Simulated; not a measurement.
# Pd4Pr2, PBE: a self-consistent calculation at fixed positions

Program: an electronic-structure code (development build), plane waves with its own PAW datasets. The cell is a known structure type with other elements put in, then strained and with its atoms displaced. It was generated, and needn't be a real material.

## Input

Lengths are in Å, energies in eV and positions fractional. Keys for the starting density, mixing and convergence are left out.

```yaml
crystal:
  lattice:
    - [-2.277488, 3.399983, 4.119044]
    - [4.585236, -0.011283, 0.027]
    - [2.260487, 3.175377, -3.935406]
  atoms:
    - { symbol: Pd, position: [0.239074, 0.158594, 0.905555] }
    - { symbol: Pd, position: [0.591319, 0.142754, 0.267904] }
    - { symbol: Pd, position: [0.783352, 0.815558, 0.13771] }
    - { symbol: Pd, position: [0.37772, 0.844116, 0.680576] }
    - { symbol: Pr, position: [0.798628, 0.557368, 0.701404] }
    - { symbol: Pr, position: [0.230601, 0.458082, 0.296032] }
kpoints:
  mp_grid: { grid: [4, 5, 4], shift: [0.5, 0.5, 0.0] }
magnetization:
  spin_polarized: false
scf:
  occupations: { method: fermi_dirac }
  lower_state_search: "off"
hamiltonian:
  pseudopotentials: { kind: paw }
  xc: pbe
basis:
  ecutwfc: 420
```

## Result

- Free energy: -41762.7471 eV per cell, -6960.4578 eV per atom (its zero depends on the PAW datasets)
- Energy extrapolated to zero smearing: -41762.3132 eV per cell
- Valence electrons: 98
- k-points at the start of the run: 40
- Spin: not polarised

Electrons near each atom are the smooth valence density's integral over a sphere (radii in Å: Pd 1.40, Pr 1.40). The spheres may overlap, only waves up to 11 Å⁻¹ are summed, and the values aren't ionic charges.

| Atom | Electrons |
|---|---|
| Pd 1 | 17.45 |
| Pd 2 | 17.55 |
| Pd 3 | 17.33 |
| Pd 4 | 17.36 |
| Pr 5 | 10.43 |
| Pr 6 | 10.46 |

Long-wave Fourier components of the smooth valence density, as its integral over the cell times exp(-iG·r), in electrons:

| h k l | d, Å | Re | Im |
|---|---|---|---|
| 1 0 0 | 5.236 | -15.8 | -3.04 |
| 0 0 1 | 4.964 | 8.94 | -4.47 |
| 1 0 -1 | 4.036 | -12.8 | -1.69 |
| 0 1 0 | 4.007 | 15.0 | 2.50 |
| 1 -1 -1 | 3.966 | 12.2 | -0.93 |
| 1 -1 0 | 3.769 | 0.49 | -5.37 |
| 0 1 1 | 3.750 | 0.39 | -6.49 |
| 1 0 1 | 3.284 | 25.7 | 2.33 |
| 1 1 0 | 2.805 | -21.9 | 0.62 |
| 2 -1 -1 | 2.785 | -18.7 | 2.06 |
| 0 1 -1 | 2.726 | 13.6 | -2.99 |
| 1 -1 -2 | 2.693 | 13.4 | -4.72 |
| 2 0 0 | 2.618 | -23.1 | 5.19 |
| 2 -1 0 | 2.570 | 22.7 | 2.62 |

This state isn't known to be the ground state.
